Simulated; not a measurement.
# Ga2YFe2, a composed functional: a self-consistent calculation at fixed positions

Program: an electronic-structure code (development build), plane waves with its own PAW datasets. The cell is a known structure type with other elements put in, at an estimated volume. It was generated, and needn't be a real material.

## Input

Lengths are in Å, energies in eV and positions fractional. Keys for the starting density, mixing and convergence are left out.

```yaml
crystal:
  lattice:
    - [0.0, 4.009537, 0.0]
    - [4.009537, 0.0, 0.0]
    - [2.004769, 2.004769, -5.314491]
  atoms:
    - { symbol: Ga, position: [0.375, 0.375, 0.25] }
    - { symbol: Ga, position: [0.625, 0.625, 0.75] }
    - { symbol: "Y", position: [0.0, 0.0, 0.0] }
    - { symbol: Fe, position: [0.75, 0.25, 0.5] }
    - { symbol: Fe, position: [0.25, 0.75, 0.5] }
kpoints:
  mp_grid: { grid: [3, 3, 2], shift: [0, 0, 0] }
magnetization:
  spin_polarized: false
scf:
  occupations: { method: gaussian, width: 0.0127 }
hamiltonian:
  pseudopotentials: { kind: paw }
  xc:
    exchange: pbe
    correlation: pbe
    exx: { coeff: 0.297, omega: 0.209 }
basis:
  ecutwfc: 420
```

## Result

The hybrid ran on the mesh above. Its free energy and density were then corrected to a 5×5×4 mesh, by adding the change that a PBE run showed between the two meshes.

- Free energy: -20373.3264 eV per cell, -4074.6653 eV per atom (its zero depends on the PAW datasets)
- Valence electrons: 69
- k-points at the start of the run: 8
- Spin: not polarised

Electrons near each atom are the smooth valence density's integral over a sphere (radii in Å: Ga 1.40, Y 1.40, Fe 1.40). The spheres may overlap, only waves up to 11 Å⁻¹ are summed, and the values aren't ionic charges.

| Atom | Electrons |
|---|---|
| Ga 1 | 12.48 |
| Ga 2 | 12.48 |
| Y 3 | 8.75 |
| Fe 4 | 15.75 |
| Fe 5 | 15.75 |

Long-wave Fourier components of the smooth valence density, as its integral over the cell times exp(-iG·r), in electrons:

| h k l | d, Å | Re | Im |
|---|---|---|---|
| 0 0 1 | 5.314 | -20.4 | 0.00 |
| 0 1 0 | 3.752 | -7.87 | 0.00 |
| 1 0 0 | 3.752 | -7.87 | 0.00 |
| 0 1 1 | 3.752 | -7.88 | 0.00 |
| 1 0 1 | 3.752 | -7.88 | 0.00 |
| 1 -1 0 | 2.835 | 0.42 | 0.00 |
| 1 1 1 | 2.835 | 0.37 | 0.00 |
| 0 0 2 | 2.657 | 8.52 | 0.00 |
| 0 1 2 | 2.655 | 16.4 | 0.00 |
| 0 1 -1 | 2.655 | 16.4 | 0.00 |
| 1 0 2 | 2.655 | 16.4 | 0.00 |
| 1 0 -1 | 2.655 | 16.4 | 0.00 |
| 1 1 0 | 2.502 | 24.4 | 0.00 |
| 1 1 2 | 2.502 | 24.4 | 0.00 |

This state isn't known to be the ground state.
